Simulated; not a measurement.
# Bi2Na6, PBE: a self-consistent calculation at fixed positions

Program: an electronic-structure code (development build), plane waves with its own PAW datasets. The cell is a known structure type with other elements put in, at an estimated volume. It was generated, and needn't be a real material.

## Input

Lengths are in Å, energies in eV and positions fractional. Keys for the starting density, mixing and convergence are left out.

```yaml
crystal:
  lattice:
    - [5.243029, 0.0, 0.0]
    - [-2.621514, 4.540599, 0.0]
    - [0.0, 0.0, 9.255677]
  atoms:
    - { symbol: Bi, position: [0.3333, 0.6667, 0.25] }
    - { symbol: Bi, position: [0.6666, 0.3333, 0.75] }
    - { symbol: Na, position: [0.0, 0.0, 0.25] }
    - { symbol: Na, position: [0.0, 0.0, 0.75] }
    - { symbol: Na, position: [0.3333, 0.6667, 0.583] }
    - { symbol: Na, position: [0.6666, 0.3333, 0.083] }
    - { symbol: Na, position: [0.3333, 0.6667, 0.917] }
    - { symbol: Na, position: [0.6667, 0.3334, 0.417] }
kpoints:
  mp_grid: { grid: [4, 4, 2], shift: [0.0, 0.0, 0.5] }
magnetization:
  spin_polarized: false
scf:
  occupations: { method: fermi_dirac }
  lower_state_search: "off"
hamiltonian:
  pseudopotentials: { kind: paw }
  xc: pbe
basis:
  ecutwfc: 420
```

## Result

- Free energy: -33714.3820 eV per cell, -4214.2978 eV per atom (its zero depends on the PAW datasets)
- Energy extrapolated to zero smearing: -33714.3802 eV per cell
- Valence electrons: 84
- k-points at the start of the run: 16
- Spin: not polarised

Electrons near each atom are the smooth valence density's integral over a sphere (radii in Å: Bi 1.40, Na 1.40). The spheres may overlap, only waves up to 11 Å⁻¹ are summed, and the values aren't ionic charges.

| Atom | Electrons |
|---|---|
| Bi 1 | 13.00 |
| Bi 2 | 13.00 |
| Na 3 | 8.35 |
| Na 4 | 8.35 |
| Na 5 | 8.29 |
| Na 6 | 8.29 |
| Na 7 | 8.29 |
| Na 8 | 8.29 |

Long-wave Fourier components of the smooth valence density, as its integral over the cell times exp(-iG·r), in electrons:

| h k l | d, Å | Re | Im |
|---|---|---|---|
| 0 0 2 | 4.628 | -22.7 | 0.00 |
| 0 1 0 | 4.541 | -11.3 | 0.00 |
| 1 0 0 | 4.541 | -11.3 | -0.01 |
| 1 -1 0 | 4.541 | -11.3 | -0.01 |
| 0 1 1 | 4.077 | 5.41 | 0.00 |
| 0 1 -1 | 4.077 | -5.40 | 0.00 |
| 1 0 1 | 4.077 | -5.41 | -0.01 |
| 1 0 -1 | 4.077 | 5.40 | 0.00 |
| 1 -1 1 | 4.077 | 5.41 | 0.00 |
| 1 -1 -1 | 4.077 | -5.41 | 0.00 |
| 0 1 2 | 3.241 | -12.1 | 0.00 |
| 0 1 -2 | 3.241 | -12.1 | 0.00 |
| 1 0 2 | 3.241 | -12.1 | 0.00 |
| 1 0 -2 | 3.241 | -12.1 | 0.00 |

This state isn't known to be the ground state.
